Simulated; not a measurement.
# P2S2Dy2, PBE: a self-consistent calculation at fixed positions

Program: an electronic-structure code (development build), plane waves with its own PAW datasets. The cell is a known structure type with other elements put in, at an estimated volume. It was generated, and needn't be a real material.

## Input

Lengths are in Å, energies in eV and positions fractional. Keys for the starting density, mixing and convergence are left out.

```yaml
crystal:
  lattice:
    - [3.92712037, 0.0, 0.0]
    - [0.0, 3.92712037, 0.0]
    - [0.0, 0.0, 8.13553094]
  atoms:
    - { symbol: P, position: [0.0, 0.0, 0.0] }
    - { symbol: P, position: [0.5, 0.5, 0.0] }
    - { symbol: S, position: [0.5, 0.0, 0.6435] }
    - { symbol: S, position: [0.0, 0.5, 0.3565] }
    - { symbol: Dy, position: [0.5, 0.0, 0.261], spin: 5.0 }
    - { symbol: Dy, position: [0.0, 0.5, 0.739], spin: 5.0 }
kpoints:
  mp_grid: { grid: [5, 5, 3], shift: [0.0, 0.0, 0.0] }
magnetization:
  spin_polarized: true
scf:
  occupations: { method: fermi_dirac }
hamiltonian:
  pseudopotentials: { kind: paw }
  xc: pbe
basis:
  ecutwfc: 420
```

## Result

- Free energy: -24534.1761 eV per cell, -4089.0294 eV per atom (its zero depends on the PAW datasets)
- Energy extrapolated to zero smearing: -24533.9949 eV per cell
- Valence electrons: 62
- k-points at the start of the run: 38 (the crystal's symmetry wasn't imposed)
- Spin: collinear
- Total spin moment of the cell: about 10.0 μB

Electrons near each atom are the smooth valence density's integral over a sphere (radii in Å: P 1.39, S 1.32, Dy 1.40). The spheres may overlap, only waves up to 11 Å⁻¹ are summed, and the values aren't ionic charges. The spin moments are the program's own, from other spheres that don't overlap.

| Atom | Electrons | Spin moment, μB |
|---|---|---|
| P 1 | 4.34 | 0.04 |
| P 2 | 4.34 | 0.04 |
| S 3 | 5.29 | 0.06 |
| S 4 | 5.29 | 0.06 |
| Dy 5 | 17.74 | 4.84 |
| Dy 6 | 17.74 | 4.84 |

Long-wave Fourier components of the smooth valence density, as its integral over the cell times exp(-iG·r), in electrons:

| h k l | d, Å | Re | Im |
|---|---|---|---|
| 0 0 1 | 8.136 | -0.55 | 0.00 |
| 0 0 2 | 4.068 | -25.9 | 0.00 |
| 0 1 1 | 3.537 | 0.00 | -22.5 |
| 0 1 -1 | 3.537 | 0.00 | 22.5 |
| 1 0 1 | 3.537 | 0.00 | 22.5 |
| 1 0 -1 | 3.537 | 0.00 | -22.5 |
| 0 1 2 | 2.825 | 0.00 | -1.40 |
| 0 1 -2 | 2.825 | 0.00 | 1.40 |
| 1 0 2 | 2.825 | 0.00 | 1.40 |
| 1 0 -2 | 2.825 | 0.00 | -1.40 |
| 1 1 0 | 2.777 | -25.2 | 0.00 |
| 1 -1 0 | 2.777 | -25.2 | 0.00 |
| 0 0 3 | 2.712 | 11.0 | 0.00 |
| 1 1 1 | 2.628 | 6.54 | 0.00 |

This state isn't known to be the ground state. An open f shell has many self-consistent states, and a run often ends in a higher one.
